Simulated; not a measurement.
# NaGdSe2, a composed functional: a self-consistent calculation at fixed positions

Program: an electronic-structure code (development build), plane waves with its own PAW datasets. The cell is a known structure type with other elements put in, then strained and with its atoms displaced. It was generated, and needn't be a real material.

## Input

Lengths are in Å, energies in eV and positions fractional. Keys for the starting density, mixing and convergence are left out.

```yaml
crystal:
  lattice:
    - [1.91188, 3.299016, -0.043588]
    - [-1.946827, 3.319192, 0.020032]
    - [-2.059005, 1.086649, 7.634455]
  atoms:
    - { symbol: Na, position: [0.017668, 0.988685, 0.996034] }
    - { symbol: Gd, position: [0.490379, 0.012078, 0.475955], spin: 7.0 }
    - { symbol: Se, position: [0.333878, 0.492739, 0.718168] }
    - { symbol: Se, position: [0.757912, 0.446634, 0.308686] }
kpoints:
  mp_grid: { grid: [6, 6, 3], shift: [0, 0, 0] }
magnetization:
  spin_polarized: true
scf:
  occupations: { method: fermi_dirac }
hamiltonian:
  pseudopotentials: { kind: paw }
  xc:
    exchange: pbe
    correlation: pbe
    exx: { coeff: 0.166, omega: 0.144 }
basis:
  ecutwfc: 420
```

## Result

- Free energy: -21766.1008 eV per cell, -5441.5252 eV per atom (its zero depends on the PAW datasets)
- Energy extrapolated to zero smearing: -21766.1007 eV per cell
- Valence electrons: 59
- k-points at the start of the run: 56
- Spin: collinear
- Total spin moment of the cell: about 7.0 μB

Electrons near each atom are the smooth valence density's integral over a sphere (radii in Å: Na 1.40, Gd 1.40, Se 1.40). The spheres may overlap, only waves up to 11 Å⁻¹ are summed, and the values aren't ionic charges. The spin moments are the program's own, from other spheres that don't overlap.

| Atom | Electrons | Spin moment, μB |
|---|---|---|
| Na 1 | 8.20 | 0.00 |
| Gd 2 | 15.98 | 6.91 |
| Se 3 | 15.17 | -0.03 |
| Se 4 | 15.46 | -0.03 |

Long-wave Fourier components of the smooth valence density, as its integral over the cell times exp(-iG·r), in electrons:

| h k l | d, Å | Re | Im |
|---|---|---|---|
| 0 0 1 | 7.603 | -16.0 | -1.40 |
| 0 0 2 | 3.802 | -1.88 | 7.63 |
| 0 1 1 | 3.324 | -1.14 | 0.19 |
| 1 1 0 | 3.278 | 4.37 | -0.97 |
| 1 0 0 | 3.268 | -9.55 | 0.14 |
| 1 0 -1 | 3.213 | -1.69 | 2.10 |
| 0 1 0 | 3.191 | -4.43 | -4.63 |
| 1 1 1 | 3.172 | -4.63 | 5.49 |
| 0 1 2 | 2.919 | 36.1 | 3.48 |
| 1 1 -1 | 2.871 | 33.0 | -2.27 |
| 1 0 1 | 2.828 | 35.7 | -6.16 |
| 1 0 -2 | 2.724 | 11.7 | -0.53 |
| 1 1 2 | 2.669 | 0.97 | -3.56 |
| 0 1 -1 | 2.668 | 5.32 | 4.65 |

This state isn't known to be the ground state.
